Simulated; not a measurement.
# NiSi2S4, a composed functional: a self-consistent calculation at fixed positions

Program: an electronic-structure code (development build), plane waves with its own PAW datasets. The cell is a known structure type with other elements put in, at an estimated volume. It was generated, and needn't be a real material.

## Input

Lengths are in Å, energies in eV and positions fractional. Keys for the starting density, mixing and convergence are left out.

```yaml
crystal:
  lattice:
    - [0.0, 3.434136, 0.0]
    - [5.964552, 0.0, 0.0]
    - [-2.879784, 1.717068, -5.592079]
  atoms:
    - { symbol: Ni, position: [0.5, 0.5, 0.0] }
    - { symbol: Si, position: [0.242, 0.7673, 0.516] }
    - { symbol: Si, position: [0.758, 0.2327, 0.484] }
    - { symbol: S, position: [0.87, 0.478, 0.26] }
    - { symbol: S, position: [0.13, 0.522, 0.74] }
    - { symbol: S, position: [0.381, 0.942, 0.238] }
    - { symbol: S, position: [0.619, 0.058, 0.762] }
kpoints:
  mp_grid: { grid: [6, 4, 3], shift: [0.5, 0.0, 0.5] }
magnetization:
  spin_polarized: false
scf:
  occupations: { method: cold, width: 0.2999 }
  lower_state_search: "off"
hamiltonian:
  pseudopotentials: { kind: paw }
  xc: { exchange: r2scan, correlation: pbe }
basis:
  ecutwfc: 500
```

## Result

- Free energy: -10748.2651 eV per cell, -1535.4664 eV per atom (its zero depends on the PAW datasets)
- Energy extrapolated to zero smearing: -10748.2742 eV per cell
- Valence electrons: 50
- k-points at the start of the run: 36
- Spin: not polarised

Electrons near each atom are the smooth valence density's integral over a sphere (radii in Å: Ni 1.38, Si 1.40, S 1.32). The spheres may overlap, only waves up to 11 Å⁻¹ are summed, and the values aren't ionic charges.

| Atom | Electrons |
|---|---|
| Ni 1 | 17.73 |
| Si 2 | 3.36 |
| Si 3 | 3.36 |
| S 4 | 5.48 |
| S 5 | 5.48 |
| S 6 | 5.45 |
| S 7 | 5.45 |

Long-wave Fourier components of the smooth valence density, as its integral over the cell times exp(-iG·r), in electrons:

| h k l | d, Å | Re | Im |
|---|---|---|---|
| 0 0 1 | 5.592 | 11.3 | 0.00 |
| 0 1 0 | 5.303 | -16.2 | 0.00 |
| 0 1 -1 | 5.223 | -17.0 | 0.00 |
| 1 0 0 | 3.283 | -14.3 | 0.00 |
| 1 0 1 | 3.283 | -14.3 | 0.00 |
| 0 1 1 | 3.188 | -12.4 | 0.00 |
| 0 1 -2 | 3.135 | -14.1 | 0.00 |
| 0 2 -1 | 2.982 | 10.6 | 0.00 |
| 1 1 0 | 2.976 | 10.2 | 0.00 |
| 1 -1 1 | 2.976 | 10.2 | 0.00 |
| 0 0 2 | 2.796 | 5.68 | 0.00 |
| 0 2 0 | 2.651 | 18.7 | 0.00 |
| 1 1 1 | 2.637 | 4.68 | 0.00 |
| 1 -1 0 | 2.637 | 4.68 | 0.00 |

This state isn't known to be the ground state.
